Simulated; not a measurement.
# Os4O2, HSE06: a self-consistent calculation at fixed positions

Program: an electronic-structure code (development build), plane waves with its own PAW datasets. The cell is a known structure type with other elements put in, at an estimated volume. It was generated, and needn't be a real material.

## Input

Lengths are in Å, energies in eV and positions fractional. Keys for the starting density, mixing and convergence are left out.

```yaml
crystal:
  lattice:
    - [0.0, 3.245678, 3.245678]
    - [3.245678, 0.0, 3.245678]
    - [3.245678, 3.245678, 0.0]
  atoms:
    - { symbol: Os, position: [0.625, 0.625, 0.625] }
    - { symbol: Os, position: [0.125, 0.625, 0.625] }
    - { symbol: Os, position: [0.625, 0.625, 0.125] }
    - { symbol: Os, position: [0.625, 0.125, 0.625] }
    - { symbol: O, position: [0.0, 0.0, 0.0] }
    - { symbol: O, position: [0.25, 0.25, 0.25] }
kpoints:
  mp_grid: { grid: [3, 3, 3], shift: [0, 0, 0] }
magnetization:
  spin_polarized: false
scf:
  occupations: { method: fermi_dirac }
hamiltonian:
  pseudopotentials: { kind: paw }
  xc: hse06
basis:
  ecutwfc: 420
```

## Result

The hybrid ran on the mesh above. Its free energy and density were then corrected to a 5×5×5 mesh, by adding the change that a PBE run showed between the two meshes.

- Free energy: -46652.8482 eV per cell, -7775.4747 eV per atom (its zero depends on the PAW datasets)
- Valence electrons: 76
- k-points at the start of the run: 4
- Spin: not polarised

Electrons near each atom are the smooth valence density's integral over a sphere (radii in Å: Os 1.40, O 0.95). The spheres may overlap, only waves up to 11 Å⁻¹ are summed, and the values aren't ionic charges.

| Atom | Electrons |
|---|---|
| Os 1 | 16.28 |
| Os 2 | 16.28 |
| Os 3 | 16.28 |
| Os 4 | 16.28 |
| O 5 | 5.44 |
| O 6 | 5.44 |

Long-wave Fourier components of the smooth valence density, as its integral over the cell times exp(-iG·r), in electrons:

| h k l | d, Å | Re | Im |
|---|---|---|---|
| 0 1 0 | 3.748 | -10.5 | 10.5 |
| 1 0 0 | 3.748 | -10.5 | 10.5 |
| 0 0 1 | 3.748 | -10.5 | 10.5 |
| 1 1 1 | 3.748 | -10.5 | -10.5 |
| 1 -1 0 | 2.295 | 7.18 | 0.00 |
| 0 1 -1 | 2.295 | 7.18 | 0.00 |
| 1 0 -1 | 2.295 | 7.18 | 0.00 |
| 1 2 1 | 2.295 | 7.18 | 0.00 |
| 2 1 1 | 2.295 | 7.18 | 0.00 |
| 1 1 2 | 2.295 | 7.18 | 0.00 |
| 1 -1 1 | 1.957 | 9.76 | -9.76 |
| 1 -1 -1 | 1.957 | 9.76 | 9.76 |
| 0 2 1 | 1.957 | 9.76 | 9.76 |
| 2 0 1 | 1.957 | 9.76 | 9.76 |

This state isn't known to be the ground state.
